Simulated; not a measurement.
# B2Cu6, BLYP: a self-consistent calculation at fixed positions

Program: an electronic-structure code (development build), plane waves with its own PAW datasets. The cell is a known structure type with other elements put in, then strained and with its atoms displaced. It was generated, and needn't be a real material.

## Input

Lengths are in Å, energies in eV and positions fractional. Keys for the starting density, mixing and convergence are left out.

```yaml
crystal:
  lattice:
    - [2.755459, 0.002262, -0.008936]
    - [1.374085, -4.478598, 0.024498]
    - [0.022441, 0.045148, -6.933872]
  atoms:
    - { symbol: B, position: [0.694777, 0.537176, 0.748141] }
    - { symbol: B, position: [0.208291, 0.513195, 0.238036] }
    - { symbol: Cu, position: [0.333964, 0.127227, 0.715065] }
    - { symbol: Cu, position: [0.58113, 0.890331, 0.230665] }
    - { symbol: Cu, position: [0.142352, 0.774863, 0.926622] }
    - { symbol: Cu, position: [0.865062, 0.260512, 0.448736] }
    - { symbol: Cu, position: [0.822072, 0.264574, 0.029539] }
    - { symbol: Cu, position: [0.243013, 0.68304, 0.556513] }
kpoints:
  mp_grid: { grid: [7, 4, 3], shift: [0.5, 0.0, 0.0] }
magnetization:
  spin_polarized: false
scf:
  occupations: { method: fermi_dirac }
  lower_state_search: "off"
hamiltonian:
  pseudopotentials: { kind: paw }
  xc: blyp
basis:
  ecutwfc: 420
```

## Result

- Free energy: -40114.2451 eV per cell, -5014.2806 eV per atom (its zero depends on the PAW datasets)
- Energy extrapolated to zero smearing: -40114.2069 eV per cell
- Valence electrons: 120
- k-points at the start of the run: 43
- Spin: not polarised

Electrons near each atom are the smooth valence density's integral over a sphere (radii in Å: B 1.15, Cu 1.40). The spheres may overlap, only waves up to 11 Å⁻¹ are summed, and the values aren't ionic charges.

| Atom | Electrons |
|---|---|
| B 1 | 3.08 |
| B 2 | 2.68 |
| Cu 3 | 18.92 |
| Cu 4 | 18.84 |
| Cu 5 | 19.01 |
| Cu 6 | 18.96 |
| Cu 7 | 18.82 |
| Cu 8 | 19.18 |

Long-wave Fourier components of the smooth valence density, as its integral over the cell times exp(-iG·r), in electrons:

| h k l | d, Å | Re | Im |
|---|---|---|---|
| 0 0 1 | 6.933 | -1.70 | 4.94 |
| 0 1 0 | 4.479 | 13.5 | -2.26 |
| 0 1 -1 | 3.785 | 5.92 | 5.58 |
| 0 1 1 | 3.740 | 7.74 | 1.78 |
| 0 0 2 | 3.467 | 15.5 | -4.67 |
| 0 1 -2 | 2.759 | -20.5 | -4.93 |
| 0 1 2 | 2.724 | -23.3 | -7.23 |
| 1 0 0 | 2.635 | 5.25 | -6.91 |
| 1 1 0 | 2.632 | 18.6 | -9.70 |
| 1 0 1 | 2.471 | 34.5 | 13.0 |
| 1 1 1 | 2.463 | -3.82 | 7.86 |
| 1 1 -1 | 2.459 | 9.15 | -1.85 |
| 1 0 -1 | 2.455 | -25.8 | 4.17 |
| 0 0 3 | 2.311 | 2.88 | 8.17 |

This state isn't known to be the ground state.
